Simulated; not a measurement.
# LuZnP, a composed functional: a self-consistent calculation at fixed positions

Program: an electronic-structure code (development build), plane waves with its own PAW datasets. The cell is a known structure type with other elements put in, then strained and with its atoms displaced. It was generated, and needn't be a real material.

## Input

Lengths are in Å, energies in eV and positions fractional. Keys for the starting density, mixing and convergence are left out.

```yaml
crystal:
  lattice:
    - [0.001444, 2.987166, 3.093558]
    - [3.216245, -0.024658, 3.11966]
    - [3.094031, 2.891054, 0.097556]
  atoms:
    - { symbol: Lu, position: [0.74383, 0.761897, 0.767063] }
    - { symbol: Zn, position: [0.203941, 0.249501, 0.253514] }
    - { symbol: P, position: [0.935891, 0.006741, 0.017088] }
kpoints:
  mp_grid: { grid: [5, 5, 5], shift: [0.0, 0.5, 0.0] }
magnetization:
  spin_polarized: false
scf:
  occupations: { method: fermi_dirac }
  lower_state_search: "off"
hamiltonian:
  pseudopotentials: { kind: paw }
  xc:
    exchange: { pbe: { weight: 1.0, kappa: 1.244, mu: 0.2633 } }
    correlation: lyp
basis:
  ecutwfc: 420
```

## Result

- Free energy: -18903.2037 eV per cell, -6301.0679 eV per atom (its zero depends on the PAW datasets)
- Energy extrapolated to zero smearing: -18903.1652 eV per cell
- Valence electrons: 42
- k-points at the start of the run: 63
- Spin: not polarised

Electrons near each atom are the smooth valence density's integral over a sphere (radii in Å: Lu 1.40, Zn 1.40, P 1.39). The spheres may overlap, only waves up to 11 Å⁻¹ are summed, and the values aren't ionic charges.

| Atom | Electrons |
|---|---|
| Lu 1 | 23.16 |
| Zn 2 | 11.36 |
| P 3 | 4.89 |

Long-wave Fourier components of the smooth valence density, as its integral over the cell times exp(-iG·r), in electrons:

| h k l | d, Å | Re | Im |
|---|---|---|---|
| 0 1 0 | 3.585 | 3.96 | 9.53 |
| 1 0 0 | 3.552 | 4.21 | 11.0 |
| 1 1 1 | 3.549 | -2.78 | -9.09 |
| 0 0 1 | 3.403 | 4.12 | 9.05 |
| 0 1 1 | 3.151 | -24.0 | 3.04 |
| 1 1 0 | 3.055 | -23.7 | -1.09 |
| 1 0 1 | 2.949 | -23.3 | -0.53 |
| 1 2 1 | 2.239 | 21.0 | -0.96 |
| 1 -1 0 | 2.198 | 20.9 | 3.81 |
| 1 0 -1 | 2.150 | 20.3 | 4.35 |
| 2 1 1 | 2.149 | 19.5 | 2.55 |
| 1 1 2 | 2.111 | 19.7 | -1.56 |
| 0 1 -1 | 2.096 | 20.2 | 0.64 |
| 0 2 1 | 1.922 | -2.76 | -5.49 |

This state isn't known to be the ground state.
